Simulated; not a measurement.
# F11NaZr2Ag, PBE: a self-consistent calculation at fixed positions

Program: an electronic-structure code (development build), plane waves with its own PAW datasets. The cell is disordered. It was generated, and needn't be a real material.

## Input

Lengths are in Å, energies in eV and positions fractional. Keys for the starting density, mixing and convergence are left out.

```yaml
crystal:
  lattice:
    - [7.459378, -1.531155, 0.249293]
    - [0.03025, 5.047689, 0.794516]
    - [0.190596, 0.440101, 6.886838]
  atoms:
    - { symbol: F, position: [0.9071, 0.963089, 0.832794] }
    - { symbol: F, position: [0.097919, 0.762492, 0.810795] }
    - { symbol: F, position: [0.198914, 0.513706, 0.680874] }
    - { symbol: F, position: [0.154393, 0.850437, 0.517494] }
    - { symbol: Na, position: [0.598807, 0.482249, 0.310071] }
    - { symbol: F, position: [0.46043, 0.832781, 0.865474] }
    - { symbol: F, position: [0.238528, 0.361216, 0.45041] }
    - { symbol: F, position: [0.544616, 0.988145, 0.112212] }
    - { symbol: Zr, position: [0.749539, 0.422534, 0.814246] }
    - { symbol: Zr, position: [0.193502, 0.146507, 0.04988] }
    - { symbol: F, position: [0.459124, 0.627324, 0.64047] }
    - { symbol: F, position: [0.321569, 0.662753, 0.123573] }
    - { symbol: F, position: [0.412804, 0.953306, 0.461522] }
    - { symbol: F, position: [0.016155, 0.497188, 0.492687] }
    - { symbol: Ag, position: [0.861414, 0.020914, 0.441323] }
kpoints:
  mp_grid: { grid: [3, 4, 3], shift: [0.5, 0.0, 0.5] }
magnetization:
  spin_polarized: false
scf:
  occupations: { method: fermi_dirac, width: 0.0166 }
  lower_state_search: "off"
hamiltonian:
  pseudopotentials: { kind: paw }
  xc: pbe
basis:
  ecutwfc: 420
```

## Result

- Free energy: -26311.0577 eV per cell, -1754.0705 eV per atom (its zero depends on the PAW datasets)
- Energy extrapolated to zero smearing: -26311.0453 eV per cell
- Valence electrons: 129
- k-points at the start of the run: 19
- Spin: not polarised

Electrons near each atom are the smooth valence density's integral over a sphere (radii in Å: F 0.96, Na 1.40, Zr 1.40, Ag 1.40). The spheres may overlap, only waves up to 11 Å⁻¹ are summed, and the values aren't ionic charges.

| Atom | Electrons |
|---|---|
| F 1 | 6.58 |
| F 2 | 6.54 |
| F 3 | 6.48 |
| F 4 | 6.47 |
| Na 5 | 8.11 |
| F 6 | 6.49 |
| F 7 | 6.48 |
| F 8 | 6.55 |
| Zr 9 | 9.37 |
| Zr 10 | 9.26 |
| F 11 | 6.48 |
| F 12 | 6.54 |
| F 13 | 6.47 |
| F 14 | 6.52 |
| Ag 15 | 17.72 |

Long-wave Fourier components of the smooth valence density, as its integral over the cell times exp(-iG·r), in electrons:

| h k l | d, Å | Re | Im |
|---|---|---|---|
| 1 0 0 | 7.452 | 3.96 | -11.9 |
| 0 0 1 | 6.709 | -19.3 | 8.12 |
| 1 0 1 | 5.230 | -11.5 | 8.33 |
| 0 1 0 | 4.883 | 7.58 | 12.9 |
| 1 0 -1 | 4.773 | -14.2 | -12.0 |
| 1 -1 0 | 4.527 | -2.55 | 16.5 |
| 0 1 1 | 4.471 | -8.61 | -8.22 |
| 1 -1 -1 | 4.064 | -6.17 | -2.41 |
| 1 1 0 | 3.750 | 17.7 | 1.13 |
| 2 0 0 | 3.726 | -0.36 | 4.24 |
| 1 1 1 | 3.639 | -7.31 | -7.75 |
| 0 1 -1 | 3.574 | 16.0 | 8.44 |
| 1 -1 1 | 3.503 | -1.36 | -16.5 |
| 2 0 1 | 3.392 | -2.13 | -7.51 |

This state isn't known to be the ground state.
